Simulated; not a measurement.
# Eu4S8Si2, PBEsol: a self-consistent calculation at fixed positions

Program: an electronic-structure code (development build), plane waves with its own PAW datasets. The cell is strained, with displaced atoms. It was generated, and needn't be a real material.

## Input

Lengths are in Å, energies in eV and positions fractional. Keys for the starting density, mixing and convergence are left out.

```yaml
crystal:
  lattice:
    - [6.639607, -0.209961, 0.044421]
    - [-0.212484, 6.522569, -0.218265]
    - [-2.595166, -0.174297, 7.659324]
  atoms:
    - { symbol: Eu, position: [0.787706, 0.2527, 0.451575] }
    - { symbol: Eu, position: [0.206179, 0.746837, 0.547434] }
    - { symbol: S, position: [0.006815, 0.002261, 0.241235] }
    - { symbol: S, position: [0.992036, 0.4999, 0.761354] }
    - { symbol: S, position: [0.994812, 0.999487, 0.76632] }
    - { symbol: S, position: [0.007729, 0.503445, 0.23953] }
    - { symbol: S, position: [0.423101, 0.257816, 0.140867] }
    - { symbol: S, position: [0.576391, 0.743737, 0.863082] }
    - { symbol: Eu, position: [0.720515, 0.251074, 0.929547] }
    - { symbol: Eu, position: [0.280321, 0.748012, 0.071361] }
    - { symbol: S, position: [0.392985, 0.252449, 0.564032] }
    - { symbol: S, position: [0.612735, 0.748068, 0.442323] }
    - { symbol: Si, position: [0.21755, 0.247454, 0.2977] }
    - { symbol: Si, position: [0.780163, 0.749796, 0.703481] }
kpoints:
  mp_grid: { grid: [3, 3, 3], shift: [0.0, 0.0, 0.0] }
magnetization:
  spin_polarized: false
scf:
  occupations: { method: fermi_dirac }
  lower_state_search: "off"
hamiltonian:
  pseudopotentials: { kind: paw }
  xc: pbesol
basis:
  ecutwfc: 420
```

## Result

- Free energy: -42973.7446 eV per cell, -3069.5532 eV per atom (its zero depends on the PAW datasets)
- Energy extrapolated to zero smearing: -42971.9174 eV per cell
- Valence electrons: 124
- k-points at the start of the run: 14
- Spin: not polarised

Electrons near each atom are the smooth valence density's integral over a sphere (radii in Å: Eu 1.40, S 1.32, Si 1.40). The spheres may overlap, only waves up to 11 Å⁻¹ are summed, and the values aren't ionic charges.

| Atom | Electrons |
|---|---|
| Eu 1 | 14.74 |
| Eu 2 | 14.74 |
| S 3 | 5.53 |
| S 4 | 5.44 |
| S 5 | 5.50 |
| S 6 | 5.43 |
| S 7 | 5.41 |
| S 8 | 5.40 |
| Eu 9 | 14.70 |
| Eu 10 | 14.70 |
| S 11 | 5.41 |
| S 12 | 5.44 |
| Si 13 | 4.28 |
| Si 14 | 4.30 |

Long-wave Fourier components of the smooth valence density, as its integral over the cell times exp(-iG·r), in electrons:

| h k l | d, Å | Re | Im |
|---|---|---|---|
| 0 0 1 | 7.664 | -5.03 | -0.06 |
| 0 1 0 | 6.502 | -1.37 | 0.05 |
| 1 0 0 | 6.287 | 6.52 | 0.24 |
| 1 0 -1 | 5.857 | 2.02 | -0.18 |
| 0 1 -1 | 5.129 | 4.98 | -0.01 |
| 0 1 1 | 4.803 | -4.27 | 0.00 |
| 1 -1 0 | 4.717 | -36.2 | -0.48 |
| 1 -1 -1 | 4.408 | -3.79 | 0.52 |
| 1 1 0 | 4.345 | 35.9 | 0.55 |
| 1 1 -1 | 4.297 | 4.22 | -0.31 |
| 1 0 1 | 4.245 | -16.6 | -0.14 |
| 1 0 -2 | 3.862 | 19.3 | -0.01 |
| 0 0 2 | 3.832 | 20.3 | 0.26 |
| 1 -1 1 | 3.714 | -0.43 | 0.73 |

This state isn't known to be the ground state.
